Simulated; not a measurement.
# Pt4In2Sr4, a composed functional: a self-consistent calculation at fixed positions

Program: an electronic-structure code (development build), plane waves with its own PAW datasets. The cell is strained, with displaced atoms. It was generated, and needn't be a real material.

## Input

Lengths are in Å, energies in eV and positions fractional. Keys for the starting density, mixing and convergence are left out.

```yaml
crystal:
  lattice:
    - [5.209252, 3.084662, -0.055497]
    - [5.167668, -3.013379, -0.033963]
    - [1.982264, 0.042198, -8.213491]
  atoms:
    - { symbol: Pt, position: [0.274068, 0.993107, 0.96347] }
    - { symbol: Pt, position: [0.022511, 0.658229, 0.495178] }
    - { symbol: Pt, position: [0.721747, 0.034872, 0.007386] }
    - { symbol: Pt, position: [0.0336, 0.288186, 0.500571] }
    - { symbol: In, position: [0.212769, 0.843729, 0.749445] }
    - { symbol: In, position: [0.846902, 0.155484, 0.241343] }
    - { symbol: Sr, position: [0.504478, 0.214532, 0.656526] }
    - { symbol: Sr, position: [0.764659, 0.549408, 0.877606] }
    - { symbol: Sr, position: [0.5467, 0.763394, 0.331657] }
    - { symbol: Sr, position: [0.228977, 0.507502, 0.154054] }
kpoints:
  mp_grid: { grid: [2, 2, 1], shift: [0, 0, 0] }
magnetization:
  spin_polarized: false
scf:
  occupations: { method: methfessel_paxton, width: 0.0921 }
hamiltonian:
  pseudopotentials: { kind: paw }
  xc:
    exchange: pbe
    correlation: pbe
    exx: { coeff: 0.238, omega: 0.131 }
basis:
  ecutwfc: 420
```

## Result

The hybrid ran on the mesh above. Its free energy and density were then corrected to a 4×4×3 mesh, by adding the change that a PBE run showed between the two meshes.

- Free energy: -75495.3950 eV per cell, -7549.5395 eV per atom (its zero depends on the PAW datasets)
- Valence electrons: 138
- k-points at the start of the run: 4
- Spin: not polarised

Electrons near each atom are the smooth valence density's integral over a sphere (radii in Å: Pt 1.40, In 1.40, Sr 1.40). The spheres may overlap, only waves up to 11 Å⁻¹ are summed, and the values aren't ionic charges.

| Atom | Electrons |
|---|---|
| Pt 1 | 17.12 |
| Pt 2 | 17.31 |
| Pt 3 | 16.98 |
| Pt 4 | 17.31 |
| In 5 | 11.68 |
| In 6 | 11.52 |
| Sr 7 | 8.05 |
| Sr 8 | 8.09 |
| Sr 9 | 8.03 |
| Sr 10 | 8.08 |

Long-wave Fourier components of the smooth valence density, as its integral over the cell times exp(-iG·r), in electrons:

| h k l | d, Å | Re | Im |
|---|---|---|---|
| 0 0 1 | 8.196 | 2.28 | 1.14 |
| 1 0 0 | 5.242 | 20.7 | -4.66 |
| 0 1 0 | 5.189 | 18.0 | -1.92 |
| 1 1 0 | 5.033 | -1.08 | -2.67 |
| 1 1 1 | 4.846 | 18.7 | -2.11 |
| 1 0 1 | 4.708 | -11.9 | 1.38 |
| 0 1 1 | 4.641 | 23.9 | 5.65 |
| 1 0 -1 | 4.173 | -36.8 | 9.86 |
| 0 1 -1 | 4.165 | 35.3 | -3.59 |
| 0 0 2 | 4.098 | 26.7 | 4.47 |
| 1 1 -1 | 3.888 | 4.57 | 0.23 |
| 1 1 2 | 3.640 | -0.85 | -1.55 |
| 1 0 2 | 3.458 | 13.8 | -0.70 |
| 0 1 2 | 3.421 | -7.69 | -2.01 |

This state isn't known to be the ground state.
